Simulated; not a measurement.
# Ge2Li5, r2SCAN: a self-consistent calculation at fixed positions

Program: an electronic-structure code (development build), plane waves with its own PAW datasets. The cell is a known structure type with other elements put in, then strained and with its atoms displaced. It was generated, and needn't be a real material.

## Input

Lengths are in Å, energies in eV and positions fractional. Keys for the starting density, mixing and convergence are left out.

```yaml
crystal:
  lattice:
    - [2.4036, 3.94009, -0.016031]
    - [-2.265265, 3.860222, -0.007165]
    - [-0.058476, -2.61878, 6.351198]
  atoms:
    - { symbol: Ge, position: [0.064623, 0.115188, 0.194992] }
    - { symbol: Ge, position: [0.821511, 0.957867, 0.799919] }
    - { symbol: Li, position: [0.481752, 0.487822, 0.496923] }
    - { symbol: Li, position: [0.204262, 0.22949, 0.618574] }
    - { symbol: Li, position: [0.83156, 0.790807, 0.387044] }
    - { symbol: Li, position: [0.324061, 0.338608, 0.027772] }
    - { symbol: Li, position: [0.706051, 0.665227, 0.978535] }
kpoints:
  mp_grid: { grid: [5, 5, 3], shift: [0.5, 0.0, 0.5] }
magnetization:
  spin_polarized: false
scf:
  occupations: { method: cold, width: 0.0192 }
  lower_state_search: "off"
hamiltonian:
  pseudopotentials: { kind: paw }
  xc: r2scan
basis:
  ecutwfc: 500
```

## Result

- Free energy: -9633.3645 eV per cell, -1376.1949 eV per atom (its zero depends on the PAW datasets)
- Energy extrapolated to zero smearing: -9633.3644 eV per cell
- Valence electrons: 43
- k-points at the start of the run: 38
- Spin: not polarised

Electrons near each atom are the smooth valence density's integral over a sphere (radii in Å: Ge 1.40, Li 1.40). The spheres may overlap, only waves up to 11 Å⁻¹ are summed, and the values aren't ionic charges.

| Atom | Electrons |
|---|---|
| Ge 1 | 12.90 |
| Ge 2 | 12.93 |
| Li 3 | 2.51 |
| Li 4 | 2.73 |
| Li 5 | 2.70 |
| Li 6 | 2.71 |
| Li 7 | 2.77 |

Long-wave Fourier components of the smooth valence density, as its integral over the cell times exp(-iG·r), in electrons:

| h k l | d, Å | Re | Im |
|---|---|---|---|
| 0 0 1 | 6.343 | 6.94 | 0.06 |
| 1 0 0 | 3.972 | 13.1 | 5.39 |
| 0 1 0 | 3.862 | 15.4 | -4.61 |
| 1 1 -1 | 3.823 | 17.7 | 2.21 |
| 1 0 -1 | 3.748 | 15.6 | 7.10 |
| 0 1 -1 | 3.643 | 12.5 | -3.58 |
| 1 1 0 | 3.600 | 2.67 | 2.09 |
| 0 0 2 | 3.172 | -10.2 | -0.59 |
| 1 0 1 | 3.082 | -6.67 | -2.77 |
| 0 1 1 | 3.037 | -1.87 | 0.81 |
| 1 1 -2 | 3.024 | 6.98 | 0.88 |
| 1 0 -2 | 2.788 | -1.11 | -1.22 |
| 0 1 -2 | 2.739 | -6.17 | 1.71 |
| 1 1 1 | 2.715 | -14.5 | -2.91 |

This state isn't known to be the ground state.
